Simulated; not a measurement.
# SmNa15Cl16, PBEsol +U: a self-consistent calculation at fixed positions

Program: an electronic-structure code (development build), plane waves with its own PAW datasets. The cell is a crystal's, with a point defect. It was generated, and needn't be a real material.

## Input

Lengths are in Å, energies in eV and positions fractional. Keys for the starting density, mixing and convergence are left out.

```yaml
crystal:
  lattice:
    - [-5.59998094, 5.59998094, 5.59998094]
    - [5.59998094, -5.59998094, 5.59998094]
    - [5.59998094, 5.59998094, -5.59998094]
  atoms:
    - { symbol: Sm, position: [0.0, 0.0, 0.0], spin: 6.0 }
    - { symbol: Na, position: [0.0, 0.25, 0.75] }
    - { symbol: Na, position: [0.0, 0.5, 0.5] }
    - { symbol: Na, position: [0.0, 0.75, 0.25] }
    - { symbol: Na, position: [0.25, 0.0, 0.75] }
    - { symbol: Na, position: [0.25, 0.25, 0.5] }
    - { symbol: Na, position: [0.25, 0.5, 0.25] }
    - { symbol: Na, position: [0.25, 0.75, 0.0] }
    - { symbol: Na, position: [0.5, 0.0, 0.5] }
    - { symbol: Na, position: [0.5, 0.25, 0.25] }
    - { symbol: Na, position: [0.5, 0.5, 0.0] }
    - { symbol: Na, position: [0.5, 0.75, 0.75] }
    - { symbol: Na, position: [0.75, 0.0, 0.25] }
    - { symbol: Na, position: [0.75, 0.25, 0.0] }
    - { symbol: Na, position: [0.75, 0.5, 0.75] }
    - { symbol: Na, position: [0.75, 0.75, 0.5] }
    - { symbol: Cl, position: [0.5, 0.5, 0.5] }
    - { symbol: Cl, position: [0.5, 0.75, 0.25] }
    - { symbol: Cl, position: [0.5, 0.0, 0.0] }
    - { symbol: Cl, position: [0.5, 0.25, 0.75] }
    - { symbol: Cl, position: [0.75, 0.5, 0.25] }
    - { symbol: Cl, position: [0.742126695, 0.742126695, 0.0] }
    - { symbol: Cl, position: [0.742126695, 0.0, 0.742126695] }
    - { symbol: Cl, position: [0.75, 0.25, 0.5] }
    - { symbol: Cl, position: [0.0, 0.5, 0.0] }
    - { symbol: Cl, position: [0.0, 0.742126695, 0.742126695] }
    - { symbol: Cl, position: [0.0, 0.0, 0.5] }
    - { symbol: Cl, position: [0.0, 0.257873305, 0.257873305] }
    - { symbol: Cl, position: [0.25, 0.5, 0.75] }
    - { symbol: Cl, position: [0.25, 0.75, 0.5] }
    - { symbol: Cl, position: [0.257873305, 0.0, 0.257873305] }
    - { symbol: Cl, position: [0.257873305, 0.257873305, 0.0] }
kpoints:
  mp_grid: { grid: [3, 3, 3], shift: [0.0, 0.0, 0.0] }
magnetization:
  spin_polarized: true
scf:
  occupations: { method: fermi_dirac }
hamiltonian:
  pseudopotentials: { kind: paw }
  xc: pbesol
  hubbard:
    projectors: all-electron-ortho-atomic
    sites: [{ species: Sm, l: f, u_eff: 6.37 }]
basis:
  ecutwfc: 420
total_charge: 1
```

## Result

- Free energy: -47318.7978 eV per cell, -1478.7124 eV per atom (its zero depends on the PAW datasets)
- Energy extrapolated to zero smearing: -47318.7978 eV per cell
- Valence electrons: 262
- k-points at the start of the run: 14 (the crystal's symmetry wasn't imposed)
- Spin: collinear

Electrons near each atom are the smooth valence density's integral over a sphere (radii in Å: Sm 1.40, Na 1.40, Cl 1.28). The spheres may overlap, only waves up to 11 Å⁻¹ are summed, and the values aren't ionic charges. The spin moments are the program's own, from other spheres that don't overlap.

| Atom | Electrons | Spin moment, μB |
|---|---|---|
| Sm 1 | 13.80 | 5.86 |
| Na 2 | 8.27 | 0.00 |
| Na 3 | 8.29 | 0.00 |
| Na 4 | 8.27 | 0.00 |
| Na 5 | 8.27 | 0.00 |
| Na 6 | 8.27 | 0.00 |
| Na 7 | 8.27 | 0.00 |
| Na 8 | 8.27 | 0.00 |
| Na 9 | 8.29 | 0.00 |
| Na 10 | 8.27 | 0.00 |
| Na 11 | 8.29 | 0.00 |
| Na 12 | 8.27 | 0.00 |
| Na 13 | 8.27 | 0.00 |
| Na 14 | 8.27 | 0.00 |
| Na 15 | 8.27 | 0.00 |
| Na 16 | 8.27 | 0.00 |
| Cl 17 | 6.22 | 0.00 |
| Cl 18 | 6.22 | 0.00 |
| Cl 19 | 6.22 | 0.00 |
| Cl 20 | 6.22 | 0.00 |
| Cl 21 | 6.22 | 0.00 |
| Cl 22 | 6.24 | -0.01 |
| Cl 23 | 6.24 | -0.01 |
| Cl 24 | 6.22 | 0.00 |
| Cl 25 | 6.22 | 0.00 |
| Cl 26 | 6.24 | -0.01 |
| Cl 27 | 6.22 | 0.00 |
| Cl 28 | 6.24 | -0.01 |
| Cl 29 | 6.22 | 0.00 |
| Cl 30 | 6.22 | 0.00 |
| Cl 31 | 6.24 | -0.01 |
| Cl 32 | 6.24 | -0.01 |

Eigenvalues of the Hubbard occupation matrices (spin up; spin down):

- Sm 1 4f: 0.00 0.99 0.99 0.99 1.00 1.00 1.00; 0.00 0.00 0.00 0.00 0.00 0.00 0.00

Long-wave Fourier components of the smooth valence density, as its integral over the cell times exp(-iG·r), in electrons:

| h k l | d, Å | Re | Im |
|---|---|---|---|
| 0 0 1 | 7.920 | 4.43 | 0.00 |
| 0 1 0 | 7.920 | 4.44 | 0.00 |
| 0 1 -1 | 7.920 | 4.44 | 0.00 |
| 1 0 0 | 7.920 | 4.43 | 0.00 |
| 1 0 -1 | 7.920 | 4.43 | 0.00 |
| 1 -1 0 | 7.920 | 4.44 | 0.00 |
| 1 1 -1 | 5.600 | 4.92 | 0.00 |
| 1 -1 1 | 5.600 | 4.92 | 0.00 |
| 1 -1 -1 | 5.600 | 4.92 | 0.00 |
| 0 1 1 | 4.572 | 3.37 | 0.00 |
| 0 1 -2 | 4.572 | 3.37 | 0.00 |
| 0 2 -1 | 4.572 | 3.37 | 0.00 |
| 1 0 1 | 4.572 | 3.37 | 0.00 |
| 1 0 -2 | 4.572 | 3.37 | 0.00 |

This state isn't known to be the ground state. An open f shell has many self-consistent states, and a run often ends in a higher one.
